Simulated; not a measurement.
# O4Zr2, r2SCAN: a self-consistent calculation at fixed positions

Program: an electronic-structure code (development build), plane waves with its own PAW datasets. The cell matches entry 1525705 of the Crystallography Open Database, at 1.000 times its volume per atom.

## Input

Lengths are in Å, energies in eV and positions fractional. Keys for the starting density, mixing and convergence are left out.

```yaml
crystal:
  lattice:
    - [3.5781, 0.0, 0.0]
    - [0.0, 3.5781, 0.0]
    - [0.0, 0.0, 5.1623]
  atoms:
    - { symbol: O, position: [0.0, 0.5, 0.0484] }
    - { symbol: O, position: [0.0, 0.5, 0.5484] }
    - { symbol: O, position: [0.5, 0.0, 0.4516] }
    - { symbol: O, position: [0.5, 0.0, 0.9516] }
    - { symbol: Zr, position: [0.0, 0.0, 0.0] }
    - { symbol: Zr, position: [0.5, 0.5, 0.5] }
kpoints:
  mp_grid: { grid: [5, 5, 4], shift: [0.0, 0.0, 0.5] }
magnetization:
  spin_polarized: false
scf:
  occupations: { method: cold, width: 0.2078 }
  lower_state_search: "off"
hamiltonian:
  pseudopotentials: { kind: paw }
  xc: r2scan
basis:
  ecutwfc: 500
```

## Result

- Free energy: -10666.0950 eV per cell, -1777.6825 eV per atom (its zero depends on the PAW datasets)
- Energy extrapolated to zero smearing: -10666.0950 eV per cell
- Valence electrons: 48
- k-points at the start of the run: 12
- Spin: not polarised

Electrons near each atom are the smooth valence density's integral over a sphere (radii in Å: O 0.95, Zr 1.40). The spheres may overlap, only waves up to 11 Å⁻¹ are summed, and the values aren't ionic charges.

| Atom | Electrons |
|---|---|
| O 1 | 6.06 |
| O 2 | 6.06 |
| O 3 | 6.06 |
| O 4 | 6.06 |
| Zr 5 | 11.99 |
| Zr 6 | 11.99 |

Long-wave Fourier components of the smooth valence density, as its integral over the cell times exp(-iG·r), in electrons:

| h k l | d, Å | Re | Im |
|---|---|---|---|
| 0 1 1 | 2.941 | 11.6 | 0.00 |
| 0 1 -1 | 2.941 | 11.6 | 0.00 |
| 1 0 1 | 2.941 | 11.6 | 0.00 |
| 1 0 -1 | 2.941 | 11.6 | 0.00 |
| 0 0 2 | 2.581 | 23.9 | 0.00 |
| 1 1 0 | 2.530 | -6.77 | 0.00 |
| 1 -1 0 | 2.530 | -6.77 | 0.00 |
| 0 1 2 | 2.093 | 0.00 | 7.61 |
| 0 1 -2 | 2.093 | 0.00 | -7.61 |
| 1 0 2 | 2.093 | 0.00 | -7.61 |
| 1 0 -2 | 2.093 | 0.00 | 7.61 |
| 1 1 2 | 1.807 | -3.53 | 0.00 |
| 1 1 -2 | 1.807 | -3.53 | 0.00 |
| 1 -1 2 | 1.807 | -3.53 | 0.00 |

This state isn't known to be the ground state.
